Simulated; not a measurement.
# Bi4Cu4, PBE: a self-consistent calculation at fixed positions

Program: an electronic-structure code (development build), plane waves with its own PAW datasets. The cell is strained, with displaced atoms. It was generated, and needn't be a real material.

## Input

Lengths are in Å, energies in eV and positions fractional. Keys for the starting density, mixing and convergence are left out.

```yaml
crystal:
  lattice:
    - [5.24787, 0.000541, -0.011843]
    - [0.000441, 4.256309, 0.001865]
    - [-0.017954, 0.003468, 7.937102]
  atoms:
    - { symbol: Bi, position: [0.258012, 0.468352, 0.193679] }
    - { symbol: Bi, position: [0.778794, 0.514313, 0.823828] }
    - { symbol: Cu, position: [0.266851, 0.020614, 0.396415] }
    - { symbol: Cu, position: [0.796296, 0.94903, 0.584035] }
    - { symbol: Bi, position: [0.2388, 0.003679, 0.735711] }
    - { symbol: Bi, position: [0.707249, 0.039266, 0.232338] }
    - { symbol: Cu, position: [0.001507, 0.514896, 0.541301] }
    - { symbol: Cu, position: [0.460287, 0.4998, 0.492131] }
kpoints:
  mp_grid: { grid: [4, 4, 3], shift: [0.0, 0.5, 0.0] }
magnetization:
  spin_polarized: false
scf:
  occupations: { method: fermi_dirac, width: 0.0319 }
  lower_state_search: "off"
hamiltonian:
  pseudopotentials: { kind: paw }
  xc: pbe
basis:
  ecutwfc: 420
```

## Result

- Free energy: -76085.0065 eV per cell, -9510.6258 eV per atom (its zero depends on the PAW datasets)
- Energy extrapolated to zero smearing: -76085.0029 eV per cell
- Valence electrons: 136
- k-points at the start of the run: 24
- Spin: not polarised

Electrons near each atom are the smooth valence density's integral over a sphere (radii in Å: Bi 1.40, Cu 1.40). The spheres may overlap, only waves up to 11 Å⁻¹ are summed, and the values aren't ionic charges.

| Atom | Electrons |
|---|---|
| Bi 1 | 12.95 |
| Bi 2 | 12.89 |
| Cu 3 | 18.79 |
| Cu 4 | 18.77 |
| Bi 5 | 12.86 |
| Bi 6 | 12.82 |
| Cu 7 | 18.79 |
| Cu 8 | 18.61 |

Long-wave Fourier components of the smooth valence density, as the integral over the cell of the density times exp(-iG·r), in electrons:

| h k l | d, Å | Re | Im |
|---|---|---|---|
| 0 0 1 | 7.937 | -55.0 | 1.35 |
| 1 0 0 | 5.248 | 2.88 | -5.63 |
| 1 0 -1 | 4.387 | 14.3 | -7.63 |
| 1 0 1 | 4.368 | -19.1 | 21.1 |
| 0 1 0 | 4.256 | -1.02 | 0.64 |
| 0 0 2 | 3.969 | 8.91 | -7.40 |
| 0 1 1 | 3.752 | -10.7 | -9.25 |
| 0 1 -1 | 3.750 | 7.00 | 0.00 |
| 1 1 0 | 3.306 | -7.80 | 5.97 |
| 1 -1 0 | 3.305 | 6.57 | -1.61 |
| 1 0 -2 | 3.172 | -14.1 | 13.3 |
| 1 0 2 | 3.159 | 16.6 | -11.2 |
| 1 -1 -1 | 3.055 | -22.7 | -2.24 |
| 1 1 -1 | 3.054 | -12.5 | -2.70 |

This state isn't known to be the ground state.
